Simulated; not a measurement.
# TaRb2Br4O2, a composed functional: a self-consistent calculation at fixed positions

Program: an electronic-structure code (development build), plane waves with its own PAW datasets. The cell is a known structure type with other elements put in, then strained and with its atoms displaced. It was generated, and needn't be a real material.

## Input

Lengths are in Å, energies in eV and positions fractional. Keys for the starting density, mixing and convergence are left out.

```yaml
crystal:
  lattice:
    - [5.616078, 3.644521, 0.084392]
    - [5.684953, -3.748583, 0.048369]
    - [0.408315, -0.030561, -5.571983]
  atoms:
    - { symbol: Ta, position: [0.49301, 0.511772, 0.5041] }
    - { symbol: Rb, position: [0.859051, 0.826331, 0.795458] }
    - { symbol: Rb, position: [0.147366, 0.166453, 0.222862] }
    - { symbol: Br, position: [0.880194, 0.358159, 0.731385] }
    - { symbol: Br, position: [0.636543, 0.111939, 0.296227] }
    - { symbol: Br, position: [0.128453, 0.638399, 0.290856] }
    - { symbol: Br, position: [0.358426, 0.882185, 0.720901] }
    - { symbol: O, position: [0.363936, 0.379294, 0.723782] }
    - { symbol: O, position: [0.609979, 0.634375, 0.262627] }
kpoints:
  mp_grid: { grid: [3, 3, 3], shift: [0.5, 0.5, 0.5] }
magnetization:
  spin_polarized: false
scf:
  occupations: { method: fermi_dirac, width: 0.0147 }
  lower_state_search: "off"
hamiltonian:
  pseudopotentials: { kind: paw }
  xc:
    exchange: { pbe: { weight: 1.0, kappa: 0.596, mu: 0.2493 } }
    correlation: { pbe: { weight: 1.0, beta: 0.0633 } }
basis:
  ecutwfc: 420
```

## Result

- Free energy: -28848.5044 eV per cell, -3205.3894 eV per atom (its zero depends on the PAW datasets)
- Energy extrapolated to zero smearing: -28848.4981 eV per cell
- Valence electrons: 71
- k-points at the start of the run: 14
- Spin: not polarised

Electrons near each atom are the smooth valence density's integral over a sphere (radii in Å: Ta 1.40, Rb 1.40, Br 1.40, O 0.95). The spheres may overlap, only waves up to 11 Å⁻¹ are summed, and the values aren't ionic charges.

| Atom | Electrons |
|---|---|
| Ta 1 | 11.56 |
| Rb 2 | 7.48 |
| Rb 3 | 7.48 |
| Br 4 | 6.09 |
| Br 5 | 6.06 |
| Br 6 | 6.13 |
| Br 7 | 6.09 |
| O 8 | 5.57 |
| O 9 | 5.58 |

Long-wave Fourier components of the smooth valence density, as its integral over the cell times exp(-iG·r), in electrons:

| h k l | d, Å | Re | Im |
|---|---|---|---|
| 0 1 0 | 6.234 | -10.3 | 1.34 |
| 1 0 0 | 6.133 | -9.10 | -1.62 |
| 1 1 0 | 5.640 | 5.97 | -0.30 |
| 0 0 1 | 5.576 | -12.9 | 0.28 |
| 0 1 1 | 4.246 | 8.80 | -0.80 |
| 1 0 1 | 4.178 | 10.1 | 2.19 |
| 1 1 1 | 4.092 | -13.1 | -0.65 |
| 1 0 -1 | 4.075 | 12.0 | 0.55 |
| 0 1 -1 | 4.072 | 11.2 | 0.88 |
| 1 1 -1 | 3.849 | -5.17 | -0.61 |
| 1 -1 0 | 3.696 | 12.4 | 2.08 |
| 1 2 0 | 3.376 | -10.7 | 0.80 |
| 2 1 0 | 3.327 | -9.65 | 0.33 |
| 0 2 0 | 3.117 | 1.24 | -1.21 |

This state isn't known to be the ground state.
